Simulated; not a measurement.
# Ni4C4O12, PBE +U: a self-consistent calculation at fixed positions

Program: an electronic-structure code (development build), plane waves with its own PAW datasets. The cell is a known structure type with other elements put in, at an estimated volume. It was generated, and needn't be a real material.

## Input

Lengths are in Å, energies in eV and positions fractional. Keys for the starting density, mixing and convergence are left out.

```yaml
crystal:
  lattice:
    - [2.24023469, 3.88020174, 0.0]
    - [-4.48046937, 5.17359933, 4.45171729]
    - [2.24023469, 1.29339759, 4.45171729]
  atoms:
    - { symbol: Ni, position: [0.0, 0.0, 0.0] }
    - { symbol: Ni, position: [0.5, 0.5, 0.5] }
    - { symbol: Ni, position: [0.25, 0.25, 0.25] }
    - { symbol: Ni, position: [0.75, 0.75, 0.75] }
    - { symbol: C, position: [0.125, 0.625, 0.125] }
    - { symbol: C, position: [0.625, 0.125, 0.625] }
    - { symbol: C, position: [0.375, 0.875, 0.375] }
    - { symbol: C, position: [0.875, 0.375, 0.875] }
    - { symbol: O, position: [0.26395, 0.48605, 0.26395] }
    - { symbol: O, position: [0.76395, 0.98605, 0.76395] }
    - { symbol: O, position: [0.26395, 0.76395, 0.98605] }
    - { symbol: O, position: [0.76395, 0.26395, 0.48605] }
    - { symbol: O, position: [0.3471, 0.125, 0.625] }
    - { symbol: O, position: [0.8471, 0.625, 0.125] }
    - { symbol: O, position: [0.23605, 0.01395, 0.23605] }
    - { symbol: O, position: [0.73605, 0.51395, 0.73605] }
    - { symbol: O, position: [0.23605, 0.73605, 0.51395] }
    - { symbol: O, position: [0.73605, 0.23605, 0.01395] }
    - { symbol: O, position: [0.1529, 0.375, 0.875] }
    - { symbol: O, position: [0.6529, 0.875, 0.375] }
kpoints:
  mp_grid: { grid: [5, 3, 4], shift: [0.5, 0.0, 0.0] }
magnetization:
  spin_polarized: true
scf:
  occupations: { method: fermi_dirac, width: 0.0177 }
hamiltonian:
  pseudopotentials: { kind: paw }
  xc: pbe
  hubbard: { projectors: atomic, sites: [{ species: Ni, l: d, u_eff: 3.98 }] }
basis:
  ecutwfc: 420
```

## Result

- Free energy: -31157.7768 eV per cell, -1557.8888 eV per atom (its zero depends on the PAW datasets)
- Energy extrapolated to zero smearing: -31157.7768 eV per cell
- Valence electrons: 160
- k-points at the start of the run: 31
- Spin: collinear
- Total spin moment of the cell: about 0.0 μB

Electrons near each atom are the smooth valence density's integral over a sphere (radii in Å: Ni 1.38, C 1.06, O 0.95). The spheres may overlap, only waves up to 11 Å⁻¹ are summed, and the values aren't ionic charges. The spin moments are the program's own, from other spheres that don't overlap.

| Atom | Electrons | Spin moment, μB |
|---|---|---|
| Ni 1 | 18.13 | -1.61 |
| Ni 2 | 18.13 | -1.61 |
| Ni 3 | 18.13 | 1.61 |
| Ni 4 | 18.13 | 1.61 |
| C 5 | 6.53 | 0.00 |
| C 6 | 6.53 | 0.00 |
| C 7 | 6.53 | 0.00 |
| C 8 | 6.53 | 0.00 |
| O 9 | 6.11 | 0.00 |
| O 10 | 6.11 | 0.00 |
| O 11 | 6.11 | 0.00 |
| O 12 | 6.11 | 0.00 |
| O 13 | 6.11 | 0.00 |
| O 14 | 6.11 | 0.00 |
| O 15 | 6.11 | 0.00 |
| O 16 | 6.11 | 0.00 |
| O 17 | 6.11 | 0.00 |
| O 18 | 6.11 | 0.00 |
| O 19 | 6.11 | 0.00 |
| O 20 | 6.11 | 0.00 |

Long-wave Fourier components of the smooth valence density, as its integral over the cell times exp(-iG·r), in electrons:

| h k l | d, Å | Re | Im |
|---|---|---|---|
| 0 1 -1 | 3.355 | 35.1 | 0.00 |
| 1 2 1 | 3.355 | 35.1 | 0.00 |
| 1 -1 0 | 3.355 | 35.1 | 0.00 |
| 1 0 -1 | 2.531 | 66.1 | 0.00 |
| 1 1 2 | 2.531 | 66.1 | 0.00 |
| 0 3 1 | 2.531 | 66.1 | 0.00 |
| 2 1 1 | 2.240 | 33.0 | 0.00 |
| 1 3 0 | 2.240 | 33.0 | 0.00 |
| 1 -2 1 | 2.240 | 33.0 | 0.00 |
| 0 2 2 | 2.226 | -1.89 | 0.00 |
| 1 2 -1 | 2.001 | 28.3 | 0.00 |
| 1 -1 2 | 2.001 | -28.3 | 0.00 |
| 2 2 2 | 2.001 | 28.3 | 0.00 |
| 2 0 0 | 2.001 | -28.3 | 0.00 |

This state isn't known to be the ground state.
